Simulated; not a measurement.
# As6MnHg, PBE +U with spin-orbit coupling: a self-consistent calculation at fixed positions

Program: an electronic-structure code (development build), plane waves with its own PAW datasets. The cell is a known structure type with other elements put in, at an estimated volume. It was generated, and needn't be a real material.

## Input

Lengths are in Å, energies in eV and positions fractional. Keys for the starting density, mixing and convergence are left out.

```yaml
crystal:
  lattice:
    - [5.991104, 0.0, 0.0]
    - [-2.995552, 5.18845, 0.0]
    - [0.0, -3.458963, 5.555323]
  atoms:
    - { symbol: As, position: [0.2385, 0.857, 0.7855] }
    - { symbol: As, position: [0.9285, 0.167, 0.7855] }
    - { symbol: As, position: [0.6185, 0.547, 0.7855] }
    - { symbol: As, position: [0.7615, 0.143, 0.2145] }
    - { symbol: As, position: [0.0715, 0.833, 0.2145] }
    - { symbol: As, position: [0.3815, 0.453, 0.2145] }
    - { symbol: Mn, position: [0.0, 0.0, 0.0], spin: 4.5, spin_axis: [-0.99572, -0.09244, -0.00248] }
    - { symbol: Hg, position: [0.5, 0.0, 0.5] }
kpoints:
  mp_grid: { grid: [4, 4, 3], shift: [0.0, 0.0, 0.5] }
magnetization:
  noncollinear: true
  spin_orbit: true
scf:
  occupations: { method: fermi_dirac }
hamiltonian:
  pseudopotentials: { kind: paw_fr }
  xc: pbe
  hubbard:
    projectors: all-electron-ortho-atomic
    sites: [{ species: Mn, l: d, u: 4.18, j: 0.64 }]
basis:
  ecutwfc: 420
```

## Result

- Free energy: -46882.5006 eV per cell, -5860.3126 eV per atom (its zero depends on the PAW datasets)
- Energy extrapolated to zero smearing: -46882.4212 eV per cell
- Valence electrons: 125
- k-points at the start of the run: 26
- Spin: spinor wavefunctions
- Total spin moment of the cell: about (-2.2, -0.1, 0.1) μB

Electrons near each atom are the smooth valence density's integral over a sphere (radii in Å: As 1.40, Mn 1.40, Hg 1.40). The spheres may overlap, only waves up to 11 Å⁻¹ are summed, and the values aren't ionic charges. The spin moments are the program's own, under a smooth weight round each atom that overlaps its neighbours', so an atom can show some of a neighbour's spin and they needn't add up to the total.

| Atom | Electrons | Spin moment (x, y, z), μB |
|---|---|---|
| As 1 | 13.97 | -0.01, 0.00, 0.00 |
| As 2 | 13.97 | -0.01, 0.00, 0.00 |
| As 3 | 13.97 | 0.00, 0.00, 0.00 |
| As 4 | 13.97 | -0.01, 0.00, 0.00 |
| As 5 | 13.97 | -0.01, 0.00, 0.00 |
| As 6 | 13.97 | 0.00, 0.00, 0.00 |
| Mn 7 | 15.96 | -2.17, -0.07, 0.05 |
| Hg 8 | 18.88 | -0.01, 0.00, 0.00 |

Eigenvalues of the Hubbard occupation matrices (spin and orbital together):

- Mn 7 3d: 0.19 0.20 0.21 0.59 0.59 0.71 0.71 0.93 0.94 0.94

Long-wave Fourier components of the smooth valence density, as its integral over the cell times exp(-iG·r), in electrons:

| h k l | d, Å | Re | Im |
|---|---|---|---|
| 0 0 1 | 5.555 | 13.6 | 0.00 |
| 1 0 0 | 4.954 | 2.47 | 0.00 |
| 1 -1 0 | 4.954 | 2.46 | 0.00 |
| 0 1 -1 | 4.954 | 2.46 | 0.00 |
| 0 1 0 | 4.404 | 32.2 | 0.00 |
| 1 0 -1 | 4.404 | 32.2 | 0.00 |
| 1 -1 1 | 4.404 | 32.2 | 0.00 |
| 1 0 1 | 3.249 | 23.0 | 0.00 |
| 1 -1 -1 | 3.249 | 23.0 | 0.00 |
| 0 1 -2 | 3.249 | 23.0 | 0.00 |
| 1 1 -1 | 2.996 | -6.27 | 0.00 |
| 1 -2 1 | 2.996 | -6.27 | 0.00 |
| 2 -1 0 | 2.996 | -6.26 | 0.00 |
| 0 1 1 | 2.804 | -4.81 | 0.00 |

This state isn't known to be the ground state.
